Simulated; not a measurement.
# SZr, PBE: a self-consistent calculation at fixed positions

Program: an electronic-structure code (development build), plane waves with its own PAW datasets. The cell is a known structure type with other elements put in, at an estimated volume. It was generated, and needn't be a real material.

## Input

Lengths are in Å, energies in eV and positions fractional. Keys for the starting density, mixing and convergence are left out.

```yaml
crystal:
  lattice:
    - [0.0, 2.47875, 2.47875]
    - [2.47875, 0.0, 2.47875]
    - [2.47875, 2.47875, 0.0]
  atoms:
    - { symbol: S, position: [0.5, 0.5, 0.5] }
    - { symbol: Zr, position: [0.0, 0.0, 0.0] }
kpoints:
  mp_grid: { grid: [6, 6, 6], shift: [0.0, 0.0, 0.0] }
magnetization:
  spin_polarized: false
scf:
  occupations: { method: fermi_dirac, width: 0.1286 }
  lower_state_search: "off"
hamiltonian:
  pseudopotentials: { kind: paw }
  xc: pbe
basis:
  ecutwfc: 420
```

## Result

- Free energy: -5088.2382 eV per cell, -2544.1191 eV per atom (its zero depends on the PAW datasets)
- Energy extrapolated to zero smearing: -5088.2022 eV per cell
- Valence electrons: 18
- k-points at the start of the run: 16
- Spin: not polarised

Electrons near each atom are the smooth valence density's integral over a sphere (radii in Å: S 1.32, Zr 1.40). The spheres may overlap, only waves up to 11 Å⁻¹ are summed, and the values aren't ionic charges.

| Atom | Electrons |
|---|---|
| S 1 | 5.96 |
| Zr 2 | 10.51 |

Long-wave Fourier components of the smooth valence density, as its integral over the cell times exp(-iG·r), in electrons:

| h k l | d, Å | Re | Im |
|---|---|---|---|
| 0 0 1 | 2.862 | 3.19 | 0.00 |
| 0 1 0 | 2.862 | 3.19 | 0.00 |
| 1 0 0 | 2.862 | 3.19 | 0.00 |
| 1 1 1 | 2.862 | 3.19 | 0.00 |
| 0 1 1 | 2.479 | 6.37 | 0.00 |
| 1 0 1 | 2.479 | 6.37 | 0.00 |
| 1 1 0 | 2.479 | 6.37 | 0.00 |
| 0 1 -1 | 1.753 | 2.68 | 0.00 |
| 1 0 -1 | 1.753 | 2.68 | 0.00 |
| 1 1 2 | 1.753 | 2.68 | 0.00 |
| 1 2 1 | 1.753 | 2.68 | 0.00 |
| 1 -1 0 | 1.753 | 2.68 | 0.00 |
| 2 1 1 | 1.753 | 2.68 | 0.00 |
| 0 1 2 | 1.495 | 1.44 | 0.00 |

This state isn't known to be the ground state.
